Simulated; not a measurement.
# P4V4Ce4, a composed functional: a self-consistent calculation at fixed positions

Program: an electronic-structure code (development build), plane waves with its own PAW datasets. The cell is a known structure type with other elements put in, then strained and with its atoms displaced. It was generated, and needn't be a real material.

## Input

Lengths are in Å, energies in eV and positions fractional. Keys for the starting density, mixing and convergence are left out.

```yaml
crystal:
  lattice:
    - [7.345435, 0.069078, 0.017466]
    - [0.037019, 3.891159, -0.005122]
    - [0.020921, -0.011449, 8.732394]
  atoms:
    - { symbol: P, position: [0.756673, 0.266549, 0.609665] }
    - { symbol: P, position: [0.738881, 0.726457, 0.112988] }
    - { symbol: P, position: [0.265993, 0.254163, 0.885767] }
    - { symbol: P, position: [0.229198, 0.738419, 0.377724] }
    - { symbol: V, position: [0.132929, 0.265346, 0.551562] }
    - { symbol: V, position: [0.375133, 0.76616, 0.049577] }
    - { symbol: V, position: [0.613662, 0.259416, 0.961212] }
    - { symbol: V, position: [0.874675, 0.760078, 0.45419] }
    - { symbol: Ce, position: [0.029433, 0.225646, 0.155113] }
    - { symbol: Ce, position: [0.465716, 0.759321, 0.684163] }
    - { symbol: Ce, position: [0.546066, 0.241782, 0.335857] }
    - { symbol: Ce, position: [0.972841, 0.750971, 0.837058] }
kpoints:
  mp_grid: { grid: [3, 5, 2], shift: [0.0, 0.5, 0.5] }
magnetization:
  spin_polarized: false
scf:
  occupations: { method: fermi_dirac }
  lower_state_search: "off"
hamiltonian:
  pseudopotentials: { kind: paw }
  xc: { exchange: { pbe: 0.27, b88: 0.73 }, correlation: vwn5 }
basis:
  ecutwfc: 420
```

## Result

- Free energy: -41507.9830 eV per cell, -3458.9986 eV per atom (its zero depends on the PAW datasets)
- Energy extrapolated to zero smearing: -41507.5115 eV per cell
- Valence electrons: 120
- k-points at the start of the run: 15
- Spin: not polarised

Electrons near each atom are the smooth valence density's integral over a sphere (radii in Å: P 1.39, V 1.40, Ce 1.40). The spheres may overlap, only waves up to 11 Å⁻¹ are summed, and the values aren't ionic charges.

| Atom | Electrons |
|---|---|
| P 1 | 4.69 |
| P 2 | 4.73 |
| P 3 | 4.76 |
| P 4 | 4.62 |
| V 5 | 11.99 |
| V 6 | 12.09 |
| V 7 | 12.12 |
| V 8 | 12.05 |
| Ce 9 | 9.44 |
| Ce 10 | 9.42 |
| Ce 11 | 9.41 |
| Ce 12 | 9.43 |

Long-wave Fourier components of the smooth valence density, as its integral over the cell times exp(-iG·r), in electrons:

| h k l | d, Å | Re | Im |
|---|---|---|---|
| 0 0 1 | 8.732 | 2.04 | 0.28 |
| 1 0 0 | 7.344 | -0.70 | -0.39 |
| 1 0 1 | 5.634 | -12.4 | -1.22 |
| 1 0 -1 | 5.607 | -16.2 | -0.85 |
| 0 0 2 | 4.366 | 21.7 | -1.00 |
| 0 1 0 | 3.891 | 0.85 | 0.03 |
| 1 0 2 | 3.761 | -8.15 | 0.06 |
| 1 0 -2 | 3.745 | 9.65 | 1.08 |
| 2 0 0 | 3.672 | 12.4 | -1.15 |
| 0 1 -1 | 3.557 | 3.99 | 1.66 |
| 0 1 1 | 3.550 | -2.18 | -1.14 |
| 1 1 0 | 3.465 | -0.10 | 0.65 |
| 1 -1 0 | 3.411 | -0.20 | -1.57 |
| 2 0 1 | 3.391 | 4.63 | 1.62 |

This state isn't known to be the ground state.
